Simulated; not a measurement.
# O8Zn4Al4, r2SCAN: a self-consistent calculation at fixed positions

Program: an electronic-structure code (development build), plane waves with its own PAW datasets. The cell is disordered. It was generated, and needn't be a real material.

## Input

Lengths are in Å, energies in eV and positions fractional. Keys for the starting density, mixing and convergence are left out.

```yaml
crystal:
  lattice:
    - [5.088759, -0.500697, 0.45759]
    - [0.436443, 5.863595, 0.294091]
    - [0.516636, 0.500842, 6.127074]
  atoms:
    - { symbol: O, position: [0.943906, 0.336192, 0.566852] }
    - { symbol: O, position: [0.282062, 0.139813, 0.933028] }
    - { symbol: O, position: [0.328686, 0.358455, 0.613098] }
    - { symbol: O, position: [0.838147, 0.730872, 0.743983] }
    - { symbol: O, position: [0.333008, 0.242959, 0.194616] }
    - { symbol: O, position: [0.05775, 0.491596, 0.777212] }
    - { symbol: O, position: [0.633024, 0.293758, 0.31096] }
    - { symbol: O, position: [0.04965, 0.337347, 0.057897] }
    - { symbol: Zn, position: [0.17308, 0.663596, 0.431284] }
    - { symbol: Zn, position: [0.665283, 0.60808, 0.46757] }
    - { symbol: Zn, position: [0.408461, 0.676845, 0.846487] }
    - { symbol: Zn, position: [0.951161, 0.700337, 0.078445] }
    - { symbol: Al, position: [0.520826, 0.916417, 0.144605] }
    - { symbol: Al, position: [0.141077, 0.011695, 0.650242] }
    - { symbol: Al, position: [0.648825, 0.046186, 0.613001] }
    - { symbol: Al, position: [0.674352, 0.310394, 0.914598] }
kpoints:
  mp_grid: { grid: [4, 3, 3], shift: [0.5, 0.0, 0.5] }
magnetization:
  spin_polarized: false
scf:
  occupations: { method: fermi_dirac }
  lower_state_search: "off"
hamiltonian:
  pseudopotentials: { kind: paw }
  xc: r2scan
basis:
  ecutwfc: 500
```

## Result

- Free energy: -19987.9110 eV per cell, -1249.2444 eV per atom (its zero depends on the PAW datasets)
- Energy extrapolated to zero smearing: -19987.8300 eV per cell
- Valence electrons: 108
- k-points at the start of the run: 18
- Spin: not polarised

Electrons near each atom are the smooth valence density's integral over a sphere (radii in Å: O 0.95, Zn 1.40, Al 1.40). The spheres may overlap, only waves up to 11 Å⁻¹ are summed, and the values aren't ionic charges.

| Atom | Electrons |
|---|---|
| O 1 | 5.59 |
| O 2 | 5.54 |
| O 3 | 5.54 |
| O 4 | 5.63 |
| O 5 | 5.45 |
| O 6 | 5.54 |
| O 7 | 5.49 |
| O 8 | 5.45 |
| Zn 9 | 11.41 |
| Zn 10 | 11.43 |
| Zn 11 | 11.49 |
| Zn 12 | 11.29 |
| Al 13 | 2.09 |
| Al 14 | 2.13 |
| Al 15 | 2.14 |
| Al 16 | 2.10 |

Long-wave Fourier components of the smooth valence density, as its integral over the cell times exp(-iG·r), in electrons:

| h k l | d, Å | Re | Im |
|---|---|---|---|
| 0 0 1 | 6.025 | -2.93 | 6.01 |
| 0 1 0 | 5.827 | -30.3 | 10.4 |
| 1 0 0 | 5.060 | 6.44 | -8.90 |
| 0 1 1 | 4.521 | 4.45 | -4.61 |
| 1 0 1 | 4.241 | 9.39 | -7.79 |
| 0 1 -1 | 3.920 | 17.1 | 1.80 |
| 1 -1 0 | 3.904 | 0.47 | -5.98 |
| 1 1 0 | 3.743 | -13.4 | 3.53 |
| 1 0 -1 | 3.589 | 1.30 | -6.93 |
| 1 1 1 | 3.539 | -3.71 | -0.97 |
| 1 -1 1 | 3.329 | -13.1 | 0.86 |
| 1 -1 -1 | 3.226 | 16.2 | -4.09 |
| 0 0 2 | 3.012 | 9.54 | 3.87 |
| 0 2 0 | 2.913 | -27.2 | -17.4 |

This state isn't known to be the ground state.
